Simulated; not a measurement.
# Co4O12, a composed functional: a self-consistent calculation at fixed positions

Program: an electronic-structure code (development build), plane waves with its own PAW datasets. The cell is a known structure type with other elements put in, at an estimated volume. It was generated, and needn't be a real material.

## Input

Lengths are in Å, energies in eV and positions fractional. Keys for the starting density, mixing and convergence are left out.

```yaml
crystal:
  lattice:
    - [3.772475, 0.0, 0.0]
    - [0.0, 13.190304, 0.0]
    - [0.0, 0.0, 3.524411]
  atoms:
    - { symbol: Co, position: [0.088, 0.101, 0.25], spin: 3.0 }
    - { symbol: Co, position: [0.912, 0.899, 0.75], spin: -3.0 }
    - { symbol: Co, position: [0.588, 0.399, 0.75], spin: 3.0 }
    - { symbol: Co, position: [0.412, 0.601, 0.25], spin: -3.0 }
    - { symbol: O, position: [0.088, 0.25, 0.25] }
    - { symbol: O, position: [0.912, 0.75, 0.75] }
    - { symbol: O, position: [0.588, 0.25, 0.75] }
    - { symbol: O, position: [0.412, 0.75, 0.25] }
    - { symbol: O, position: [0.588, 0.088, 0.25] }
    - { symbol: O, position: [0.412, 0.912, 0.75] }
    - { symbol: O, position: [0.088, 0.412, 0.75] }
    - { symbol: O, position: [0.912, 0.588, 0.25] }
    - { symbol: O, position: [0.088, 0.93, 0.25] }
    - { symbol: O, position: [0.912, 0.07, 0.75] }
    - { symbol: O, position: [0.588, 0.57, 0.75] }
    - { symbol: O, position: [0.412, 0.43, 0.25] }
kpoints:
  mp_grid: { grid: [5, 2, 5], shift: [0.5, 0.5, 0.0] }
magnetization:
  spin_polarized: true
scf:
  occupations: { method: fermi_dirac, width: 0.0345 }
hamiltonian:
  pseudopotentials: { kind: paw }
  xc: { exchange: { slater: 0.65, b88: 0.35 }, correlation: pbesol }
basis:
  ecutwfc: 420
```

## Result

- Free energy: -26932.3782 eV per cell, -1683.2736 eV per atom (its zero depends on the PAW datasets)
- Energy extrapolated to zero smearing: -26932.3501 eV per cell
- Valence electrons: 140
- k-points at the start of the run: 9
- Spin: collinear
- Total spin moment of the cell: about 0.0 μB

Electrons near each atom are the smooth valence density's integral over a sphere (radii in Å: Co 1.39, O 0.95). The spheres may overlap, only waves up to 11 Å⁻¹ are summed, and the values aren't ionic charges. The spin moments are the program's own, from other spheres that don't overlap.

| Atom | Electrons | Spin moment, μB |
|---|---|---|
| Co 1 | 17.27 | 1.29 |
| Co 2 | 17.27 | -1.29 |
| Co 3 | 17.27 | 1.29 |
| Co 4 | 17.27 | -1.29 |
| O 5 | 5.19 | 1.09 |
| O 6 | 5.19 | -1.09 |
| O 7 | 5.19 | 1.09 |
| O 8 | 5.19 | -1.09 |
| O 9 | 5.39 | 0.42 |
| O 10 | 5.39 | -0.42 |
| O 11 | 5.39 | 0.42 |
| O 12 | 5.39 | -0.42 |
| O 13 | 5.42 | -0.06 |
| O 14 | 5.42 | 0.06 |
| O 15 | 5.42 | -0.06 |
| O 16 | 5.42 | 0.06 |

Long-wave Fourier components of the smooth valence density, as its integral over the cell times exp(-iG·r), in electrons:

| h k l | d, Å | Re | Im |
|---|---|---|---|
| 0 2 0 | 6.595 | 20.5 | 0.00 |
| 1 1 0 | 3.627 | 37.5 | 0.00 |
| 1 -1 0 | 3.627 | 37.5 | 0.00 |
| 0 4 0 | 3.298 | -38.6 | 0.00 |
| 1 2 0 | 3.275 | -9.89 | 0.00 |
| 1 -2 0 | 3.275 | 9.89 | 0.00 |
| 0 2 1 | 3.108 | -50.0 | 0.00 |
| 0 2 -1 | 3.108 | 50.0 | 0.00 |
| 1 3 0 | 2.863 | -8.69 | 0.00 |
| 1 -3 0 | 2.863 | -8.69 | 0.00 |
| 1 0 1 | 2.575 | -31.8 | 0.00 |
| 1 0 -1 | 2.575 | 31.8 | 0.00 |
| 1 1 1 | 2.528 | -23.1 | 0.00 |
| 1 1 -1 | 2.528 | 23.1 | 0.00 |

This state isn't known to be the ground state.
